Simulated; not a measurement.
# Cs2AlNaF6, PBEsol: a self-consistent calculation at fixed positions

Program: an electronic-structure code (development build), plane waves with its own PAW datasets. The cell is a known structure type with other elements put in, then strained and with its atoms displaced. It was generated, and needn't be a real material.

## Input

Lengths are in Å, energies in eV and positions fractional. Keys for the starting density, mixing and convergence are left out.

```yaml
crystal:
  lattice:
    - [-0.00921, 4.319703, 4.356137]
    - [4.439913, -0.014789, 4.361716]
    - [4.457689, 4.343058, -0.032565]
  atoms:
    - { symbol: Cs, position: [0.231978, 0.233833, 0.248813] }
    - { symbol: Cs, position: [0.765987, 0.759758, 0.727247] }
    - { symbol: Al, position: [0.01899, 0.009733, 0.994946] }
    - { symbol: Na, position: [0.512229, 0.486884, 0.485777] }
    - { symbol: F, position: [0.789611, 0.234954, 0.230671] }
    - { symbol: F, position: [0.238393, 0.755678, 0.207827] }
    - { symbol: F, position: [0.224853, 0.748319, 0.780632] }
    - { symbol: F, position: [0.795142, 0.201432, 0.779899] }
    - { symbol: F, position: [0.218488, 0.224134, 0.787261] }
    - { symbol: F, position: [0.770579, 0.802115, 0.227074] }
kpoints:
  mp_grid: { grid: [4, 4, 4], shift: [0.5, 0.5, 0.0] }
magnetization:
  spin_polarized: false
scf:
  occupations: { method: fermi_dirac }
  lower_state_search: "off"
hamiltonian:
  pseudopotentials: { kind: paw }
  xc: pbesol
basis:
  ecutwfc: 420
```

## Result

- Free energy: -17988.6468 eV per cell, -1798.8647 eV per atom (its zero depends on the PAW datasets)
- Energy extrapolated to zero smearing: -17988.6468 eV per cell
- Valence electrons: 72
- k-points at the start of the run: 32
- Spin: not polarised

Electrons near each atom are the smooth valence density's integral over a sphere (radii in Å: Cs 1.40, Al 1.40, Na 1.40, F 0.96). The spheres may overlap, only waves up to 11 Å⁻¹ are summed, and the values aren't ionic charges.

| Atom | Electrons |
|---|---|
| Cs 1 | 6.71 |
| Cs 2 | 6.71 |
| Al 3 | 3.05 |
| Na 4 | 8.26 |
| F 5 | 6.69 |
| F 6 | 6.71 |
| F 7 | 6.67 |
| F 8 | 6.70 |
| F 9 | 6.73 |
| F 10 | 6.69 |

Long-wave Fourier components of the smooth valence density, as its integral over the cell times exp(-iG·r), in electrons:

| h k l | d, Å | Re | Im |
|---|---|---|---|
| 0 0 1 | 5.096 | 0.33 | -0.80 |
| 0 1 0 | 5.069 | 0.54 | -0.57 |
| 1 0 0 | 5.059 | 1.99 | 0.18 |
| 1 1 1 | 5.045 | -1.93 | -1.04 |
| 0 1 1 | 4.453 | 10.6 | 0.61 |
| 1 1 0 | 4.375 | 12.0 | 0.61 |
| 1 0 1 | 4.339 | 12.0 | -1.21 |
| 1 0 -1 | 3.131 | 3.50 | -3.99 |
| 1 2 1 | 3.111 | 3.14 | 5.61 |
| 1 1 2 | 3.111 | 3.36 | 0.41 |
| 1 -1 0 | 3.105 | 3.47 | 3.71 |
| 0 1 -1 | 3.094 | 4.06 | -0.06 |
| 2 1 1 | 3.067 | 3.49 | 0.87 |
| 0 1 2 | 2.683 | -5.11 | -1.16 |

This state isn't known to be the ground state.
